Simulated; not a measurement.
# Ba2H2Br2, PBE with spin-orbit coupling: a self-consistent calculation at fixed positions

Program: an electronic-structure code (development build), plane waves with its own PAW datasets. The cell is a known structure type with other elements put in, at an estimated volume. It was generated, and needn't be a real material.

## Input

Lengths are in Å, energies in eV and positions fractional. Keys for the starting density, mixing and convergence are left out.

```yaml
crystal:
  lattice:
    - [4.56012, 0.0, 0.0]
    - [0.0, 4.56012, 0.0]
    - [0.0, 0.0, 7.430502]
  atoms:
    - { symbol: Ba, position: [0.0, 0.5, 0.19] }
    - { symbol: Ba, position: [0.5, 0.0, 0.81] }
    - { symbol: H, position: [0.0, 0.0, 0.0] }
    - { symbol: H, position: [0.5, 0.5, 0.0] }
    - { symbol: Br, position: [0.0, 0.5, 0.68] }
    - { symbol: Br, position: [0.5, 0.0, 0.32] }
kpoints:
  mp_grid: { grid: [4, 4, 3], shift: [0.0, 0.0, 0.0] }
magnetization:
  noncollinear: true
  spin_orbit: true
scf:
  occupations: { method: methfessel_paxton, width: 0.0117 }
hamiltonian:
  pseudopotentials: { kind: paw_fr }
  xc: pbe
basis:
  ecutwfc: 420
```

## Result

- Free energy: -17516.0579 eV per cell, -2919.3430 eV per atom (its zero depends on the PAW datasets)
- Energy extrapolated to zero smearing: -17516.0579 eV per cell
- Valence electrons: 36
- k-points at the start of the run: 12
- Spin: spinor wavefunctions, with every site's spin moment under 0.01 μB

Electrons near each atom are the smooth valence density's integral over a sphere (radii in Å: Ba 1.40, H 0.66, Br 1.40). The spheres may overlap, only waves up to 11 Å⁻¹ are summed, and the values aren't ionic charges.

| Atom | Electrons |
|---|---|
| Ba 1 | 7.34 |
| Ba 2 | 7.34 |
| H 3 | 0.64 |
| H 4 | 0.64 |
| Br 5 | 6.11 |
| Br 6 | 6.11 |

Long-wave Fourier components of the smooth valence density, as its integral over the cell times exp(-iG·r), in electrons:

| h k l | d, Å | Re | Im |
|---|---|---|---|
| 0 0 1 | 7.431 | 2.82 | 0.00 |
| 0 1 1 | 3.887 | 0.00 | 1.70 |
| 0 1 -1 | 3.887 | 0.00 | -1.70 |
| 1 0 1 | 3.887 | 0.00 | -1.70 |
| 1 0 -1 | 3.887 | 0.00 | 1.70 |
| 0 0 2 | 3.715 | -10.1 | 0.00 |
| 1 1 0 | 3.224 | -12.6 | 0.00 |
| 1 -1 0 | 3.224 | -12.6 | 0.00 |
| 1 1 1 | 2.958 | 1.59 | 0.00 |
| 1 1 -1 | 2.958 | 1.59 | 0.00 |
| 1 -1 1 | 2.958 | 1.59 | 0.00 |
| 1 -1 -1 | 2.958 | 1.59 | 0.00 |
| 0 1 2 | 2.880 | 0.00 | 8.46 |
| 0 1 -2 | 2.880 | 0.00 | -8.46 |

This state isn't known to be the ground state.
